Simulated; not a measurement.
# Sb4Cu2S8, a composed functional: a self-consistent calculation at fixed positions

Program: an electronic-structure code (development build), plane waves with its own PAW datasets. The cell is a known structure type with other elements put in, then strained and with its atoms displaced. It was generated, and needn't be a real material.

## Input

Lengths are in Å, energies in eV and positions fractional. Keys for the starting density, mixing and convergence are left out.

```yaml
crystal:
  lattice:
    - [-0.082977, 5.348809, 5.240788]
    - [5.4805, -0.14617, 5.303981]
    - [5.388248, 5.319749, -0.053918]
  atoms:
    - { symbol: Sb, position: [0.630173, 0.628106, 0.606881] }
    - { symbol: Sb, position: [0.140208, 0.62439, 0.600149] }
    - { symbol: Sb, position: [0.655028, 0.628416, 0.154984] }
    - { symbol: Sb, position: [0.643278, 0.146027, 0.581732] }
    - { symbol: Cu, position: [0.993747, 0.001079, 0.003392] }
    - { symbol: Cu, position: [0.282948, 0.255728, 0.232856] }
    - { symbol: S, position: [0.372873, 0.374925, 0.37534] }
    - { symbol: S, position: [0.364474, 0.874701, 0.897102] }
    - { symbol: S, position: [0.412626, 0.365153, 0.8409] }
    - { symbol: S, position: [0.907634, 0.369409, 0.842898] }
    - { symbol: S, position: [0.880198, 0.376587, 0.363391] }
    - { symbol: S, position: [0.871082, 0.87784, 0.856937] }
    - { symbol: S, position: [0.389945, 0.856054, 0.363434] }
    - { symbol: S, position: [0.85355, 0.884891, 0.365947] }
kpoints:
  mp_grid: { grid: [3, 3, 3], shift: [0.0, 0.5, 0.0] }
magnetization:
  spin_polarized: false
scf:
  occupations: { method: fermi_dirac }
  lower_state_search: "off"
hamiltonian:
  pseudopotentials: { kind: paw }
  xc:
    exchange: { pbe: { weight: 1.0, kappa: 0.953, mu: 0.1065 } }
    correlation: lda
basis:
  ecutwfc: 420
```

## Result

- Free energy: -46145.5060 eV per cell, -3296.1076 eV per atom (its zero depends on the PAW datasets)
- Energy extrapolated to zero smearing: -46145.3982 eV per cell
- Valence electrons: 146
- k-points at the start of the run: 14
- Spin: not polarised

Electrons near each atom are the smooth valence density's integral over a sphere (radii in Å: Sb 1.40, Cu 1.40, S 1.32). The spheres may overlap, only waves up to 11 Å⁻¹ are summed, and the values aren't ionic charges.

| Atom | Electrons |
|---|---|
| Sb 1 | 13.02 |
| Sb 2 | 13.00 |
| Sb 3 | 13.14 |
| Sb 4 | 13.05 |
| Cu 5 | 18.61 |
| Cu 6 | 18.47 |
| S 7 | 5.43 |
| S 8 | 5.19 |
| S 9 | 5.36 |
| S 10 | 5.28 |
| S 11 | 5.48 |
| S 12 | 5.33 |
| S 13 | 5.45 |
| S 14 | 5.40 |

Long-wave Fourier components of the smooth valence density, as its integral over the cell times exp(-iG·r), in electrons:

| h k l | d, Å | Re | Im |
|---|---|---|---|
| 0 1 0 | 6.342 | -1.92 | -0.58 |
| 1 0 0 | 6.242 | -2.39 | 4.07 |
| 0 0 1 | 6.203 | -5.42 | -6.10 |
| 1 1 1 | 6.118 | -1.02 | 2.78 |
| 0 1 1 | 5.474 | 7.19 | -1.54 |
| 1 0 1 | 5.404 | 6.81 | 1.43 |
| 1 1 0 | 5.298 | 1.24 | 4.54 |
| 1 -1 0 | 3.909 | 31.6 | -1.66 |
| 0 1 -1 | 3.825 | 32.4 | -1.48 |
| 1 2 1 | 3.809 | 30.8 | -6.51 |
| 1 0 -1 | 3.805 | 30.4 | -8.17 |
| 1 1 2 | 3.785 | 32.8 | 7.17 |
| 2 1 1 | 3.743 | 28.7 | -12.1 |
| 0 2 1 | 3.324 | 24.6 | 30.6 |

This state isn't known to be the ground state.
